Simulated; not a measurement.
# SiMg2, PBE: a self-consistent calculation at fixed positions

Program: an electronic-structure code (development build), plane waves with its own PAW datasets. The cell is strained, with displaced atoms. It was generated, and needn't be a real material.

## Input

Lengths are in Å, energies in eV and positions fractional. Keys for the starting density, mixing and convergence are left out.

```yaml
crystal:
  lattice:
    - [-0.048062, 3.195282, 3.261585]
    - [3.205132, -0.012744, 3.226266]
    - [3.20774, 3.162571, -0.015352]
  atoms:
    - { symbol: Si, position: [0.054143, 0.989075, 0.952385] }
    - { symbol: Mg, position: [0.250449, 0.251357, 0.277222] }
    - { symbol: Mg, position: [0.745434, 0.778876, 0.747692] }
kpoints:
  mp_grid: { grid: [5, 5, 5], shift: [0.0, 0.0, 0.0] }
magnetization:
  spin_polarized: false
scf:
  occupations: { method: cold, width: 0.0149 }
  lower_state_search: "off"
hamiltonian:
  pseudopotentials: { kind: paw }
  xc: pbe
basis:
  ecutwfc: 420
```

## Result

- Free energy: -4483.5856 eV per cell, -1494.5285 eV per atom (its zero depends on the PAW datasets)
- Energy extrapolated to zero smearing: -4483.5856 eV per cell
- Valence electrons: 24
- k-points at the start of the run: 63
- Spin: not polarised

Electrons near each atom are the smooth valence density's integral over a sphere (radii in Å: Si 1.40, Mg 1.40). The spheres may overlap, only waves up to 11 Å⁻¹ are summed, and the values aren't ionic charges.

| Atom | Electrons |
|---|---|
| Si 1 | 3.33 |
| Mg 2 | 8.93 |
| Mg 3 | 8.92 |

Long-wave Fourier components of the smooth valence density, as its integral over the cell times exp(-iG·r), in electrons:

| h k l | d, Å | Re | Im |
|---|---|---|---|
| 1 0 0 | 3.765 | 1.57 | -0.68 |
| 0 0 1 | 3.714 | 0.35 | 0.71 |
| 0 1 0 | 3.711 | 3.19 | 0.01 |
| 1 1 1 | 3.691 | 2.18 | 0.01 |
| 1 1 0 | 3.251 | -13.2 | 0.79 |
| 0 1 1 | 3.230 | -13.1 | 3.07 |
| 1 0 1 | 3.185 | -13.1 | 0.89 |
| 1 0 -1 | 2.309 | 12.6 | 1.00 |
| 1 -1 0 | 2.284 | 12.5 | 1.25 |
| 2 1 1 | 2.282 | 12.5 | -1.88 |
| 1 2 1 | 2.274 | 12.2 | -3.11 |
| 0 1 -1 | 2.268 | 12.3 | -0.26 |
| 1 1 2 | 2.252 | 12.0 | -2.84 |
| 2 1 0 | 1.970 | -0.73 | 0.10 |

This state isn't known to be the ground state.
